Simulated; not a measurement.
# C2ONH5F2, r2SCAN: a self-consistent calculation at fixed positions

Program: an electronic-structure code (development build), plane waves with its own PAW datasets. The system is an isolated atom, molecule or cluster in a periodic box.

## Input

Lengths are in Å, energies in eV and positions fractional. Keys for the starting density, mixing and convergence are left out.

```yaml
crystal:
  lattice:
    - [9.813691, 0.0, 0.0]
    - [0.0, 11.23079, 0.0]
    - [0.0, 0.0, 11.178485]
  atoms:
    - { symbol: C, position: [0.447001471, 0.619364495, 0.586205705] }
    - { symbol: O, position: [0.378439516, 0.501874206, 0.522957982] }
    - { symbol: "N", position: [0.486179856, 0.417291231, 0.535566115] }
    - { symbol: C, position: [0.543175204, 0.420565412, 0.427144304] }
    - { symbol: H, position: [0.464767161, 0.591670761, 0.678521015] }
    - { symbol: H, position: [0.525616937, 0.645560581, 0.539635192] }
    - { symbol: H, position: [0.366187214, 0.680018227, 0.579770069] }
    - { symbol: F, position: [0.422137607, 0.319981773, 0.546981683] }
    - { symbol: F, position: [0.462582604, 0.38745812, 0.321478985] }
    - { symbol: H, position: [0.633812786, 0.349615382, 0.415806232] }
    - { symbol: H, position: [0.602205829, 0.509851674, 0.40965747] }
kpoints:
  mp_grid: { grid: [1, 1, 1], shift: [0.0, 0.0, 0.0] }
magnetization:
  spin_polarized: false
scf:
  occupations: { method: fixed }
  lower_state_search: "off"
hamiltonian:
  pseudopotentials: { kind: paw }
  xc: r2scan
basis:
  ecutwfc: 500
```

## Result

- Free energy: -3149.3748 eV per cell, -286.3068 eV per atom (its zero depends on the PAW datasets)
- Valence electrons: 38
- k-points at the start of the run: 1
- Spin: not polarised

Electrons near each atom are the smooth valence density's integral over a sphere (radii in Å: C 1.06, O 0.95, N 1.02, H 0.66, F 0.96). The spheres may overlap, only waves up to 11 Å⁻¹ are summed, and the values aren't ionic charges.

| Atom | Electrons |
|---|---|
| C 1 | 4.55 |
| O 2 | 5.77 |
| N 3 | 6.13 |
| C 4 | 4.81 |
| H 5 | 0.87 |
| H 6 | 1.04 |
| H 7 | 0.94 |
| F 8 | 7.01 |
| F 9 | 6.76 |
| H 10 | 0.77 |
| H 11 | 0.79 |

Long-wave Fourier components of the smooth valence density, as its integral over the cell times exp(-iG·r), in electrons:

| h k l | d, Å | Re | Im |
|---|---|---|---|
| 0 1 0 | 11.231 | -27.7 | -11.0 |
| 0 0 1 | 11.178 | -30.5 | -1.52 |
| 1 0 0 | 9.814 | -32.7 | -9.16 |
| 0 1 1 | 7.923 | 17.1 | 10.2 |
| 0 1 -1 | 7.923 | 27.4 | 6.47 |
| 1 1 0 | 7.390 | 22.1 | 16.4 |
| 1 -1 0 | 7.390 | 25.5 | -3.55 |
| 1 0 1 | 7.375 | 28.2 | 9.52 |
| 1 0 -1 | 7.375 | 23.8 | 5.98 |
| 1 1 1 | 6.165 | -14.2 | -14.5 |
| 1 1 -1 | 6.165 | -20.8 | -11.3 |
| 1 -1 1 | 6.165 | -26.2 | -0.30 |
| 1 -1 -1 | 6.165 | -14.0 | 4.39 |
| 0 2 0 | 5.615 | 6.89 | 13.0 |

This state isn't known to be the ground state.
